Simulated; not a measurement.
# Rh3U, PBE +U: a self-consistent calculation at fixed positions

Program: an electronic-structure code (development build), plane waves with its own PAW datasets. The cell matches entry 2310190 of the Crystallography Open Database, at 1.043 times its volume per atom.

## Input

Lengths are in Å, energies in eV and positions fractional. Keys for the starting density, mixing and convergence are left out.

```yaml
crystal:
  lattice:
    - [4.04432964, 0.0, 0.0]
    - [0.0, 4.04432964, 0.0]
    - [0.0, 0.0, 4.04432964]
  atoms:
    - { symbol: Rh, position: [0.0, 0.5, 0.5], spin: 1.0 }
    - { symbol: Rh, position: [0.5, 0.0, 0.5], spin: -1.0 }
    - { symbol: Rh, position: [0.5, 0.5, 0.0], spin: 1.0 }
    - { symbol: U, position: [0.0, 0.0, 0.0], spin: -2.0 }
kpoints:
  mp_grid: { grid: [5, 5, 5], shift: [0.0, 0.0, 0.0] }
magnetization:
  spin_polarized: true
scf:
  occupations: { method: tetrahedron }
hamiltonian:
  pseudopotentials: { kind: paw }
  xc: pbe
  hubbard:
    projectors: atomic
    sites:
      - { species: Rh, l: d, u_eff: 1.81 }
      - { species: U, l: f, u_eff: 3.53 }
basis:
  ecutwfc: 420
```

## Result

- Free energy: -33295.8394 eV per cell, -8323.9598 eV per atom (its zero depends on the PAW datasets)
- Valence electrons: 65
- k-points at the start of the run: 18
- Spin: collinear
- Total spin moment of the cell: about -1.6 μB

Electrons near each atom are the smooth valence density's integral over a sphere (radii in Å: Rh 1.40, U 1.40). The spheres may overlap, only waves up to 11 Å⁻¹ are summed, and the values aren't ionic charges. The spin moments are the program's own, from other spheres that don't overlap.

| Atom | Electrons | Spin moment, μB |
|---|---|---|
| Rh 1 | 16.41 | 0.14 |
| Rh 2 | 16.42 | 0.11 |
| Rh 3 | 16.41 | 0.14 |
| U 4 | 11.06 | -1.83 |

Long-wave Fourier components of the smooth valence density, as the integral over the cell of the density times exp(-iG·r), in electrons:

| h k l | d, Å | Re | Im |
|---|---|---|---|
| 0 0 1 | 4.044 | -5.01 | 0.00 |
| 0 1 0 | 4.044 | -5.01 | 0.00 |
| 1 0 0 | 4.044 | -5.01 | 0.00 |
| 0 1 1 | 2.860 | -5.31 | 0.00 |
| 0 1 -1 | 2.860 | -5.31 | 0.00 |
| 1 0 1 | 2.860 | -5.31 | 0.00 |
| 1 0 -1 | 2.860 | -5.31 | 0.00 |
| 1 1 0 | 2.860 | -5.31 | 0.00 |
| 1 -1 0 | 2.860 | -5.31 | 0.00 |
| 1 1 1 | 2.335 | 28.0 | 0.00 |
| 1 1 -1 | 2.335 | 28.0 | 0.00 |
| 1 -1 1 | 2.335 | 28.0 | 0.00 |
| 1 -1 -1 | 2.335 | 28.0 | 0.00 |
| 0 0 2 | 2.022 | 22.5 | 0.00 |

This state isn't known to be the ground state. An open f shell has many self-consistent states, and a run often ends in a higher one.
